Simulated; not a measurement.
# Rb2Ir2S2, PBE with spin-orbit coupling: a self-consistent calculation at fixed positions

Program: an electronic-structure code (development build), plane waves with its own PAW datasets. The cell is a known structure type with other elements put in, at an estimated volume. It was generated, and needn't be a real material.

## Input

Lengths are in Å, energies in eV and positions fractional. Keys for the starting density, mixing and convergence are left out.

```yaml
crystal:
  lattice:
    - [3.22078128, 3.93877459, 0.0]
    - [3.22078128, -3.93877459, 0.0]
    - [0.0, 0.0, -6.39984166]
  atoms:
    - { symbol: Rb, position: [0.3753, 0.6247, 0.75] }
    - { symbol: Rb, position: [0.6247, 0.3753, 0.25] }
    - { symbol: Ir, position: [0.0, 0.0, 0.0], spin: 1, spin_axis: [0.0, 0.0, -1.0] }
    - { symbol: Ir, position: [0.0, 0.0, 0.5], spin: 1, spin_axis: [0.0, 0.0, -1.0] }
    - { symbol: S, position: [0.8, 0.2, 0.75] }
    - { symbol: S, position: [0.2, 0.8, 0.25] }
kpoints:
  mp_grid: { grid: [4, 4, 3], shift: [0.0, 0.0, 0.5] }
magnetization:
  noncollinear: true
  spin_orbit: true
scf:
  occupations: { method: gaussian, width: 0.0103 }
hamiltonian:
  pseudopotentials: { kind: paw_fr }
  xc: pbe
basis:
  ecutwfc: 420
```

## Result

- Free energy: -32274.5596 eV per cell, -5379.0933 eV per atom (its zero depends on the PAW datasets)
- Energy extrapolated to zero smearing: -32274.5596 eV per cell
- Valence electrons: 64
- k-points at the start of the run: 14
- Spin: spinor wavefunctions, with every site's spin moment under 0.01 μB

Electrons near each atom are the smooth valence density's integral over a sphere (radii in Å: Rb 1.40, Ir 1.40, S 1.32). The spheres may overlap, only waves up to 11 Å⁻¹ are summed, and the values aren't ionic charges.

| Atom | Electrons |
|---|---|
| Rb 1 | 7.49 |
| Rb 2 | 7.49 |
| Ir 3 | 15.92 |
| Ir 4 | 15.92 |
| S 5 | 5.58 |
| S 6 | 5.58 |

Long-wave Fourier components of the smooth valence density, as its integral over the cell times exp(-iG·r), in electrons:

| h k l | d, Å | Re | Im |
|---|---|---|---|
| 0 1 0 | 4.987 | 21.3 | 0.00 |
| 1 0 0 | 4.987 | 21.3 | 0.00 |
| 1 -1 0 | 3.939 | 18.6 | 0.00 |
| 0 1 1 | 3.933 | -0.80 | 0.00 |
| 0 1 -1 | 3.933 | 0.80 | 0.00 |
| 1 0 1 | 3.933 | 0.80 | 0.00 |
| 1 0 -1 | 3.933 | -0.80 | 0.00 |
| 1 -1 1 | 3.354 | -13.0 | 0.00 |
| 1 -1 -1 | 3.354 | 13.0 | 0.00 |
| 1 1 0 | 3.221 | 35.8 | 0.00 |
| 0 0 2 | 3.200 | 6.38 | 0.00 |
| 0 1 2 | 2.693 | 21.6 | 0.00 |
| 0 1 -2 | 2.693 | 21.6 | 0.00 |
| 1 0 2 | 2.693 | 21.6 | 0.00 |

This state isn't known to be the ground state.
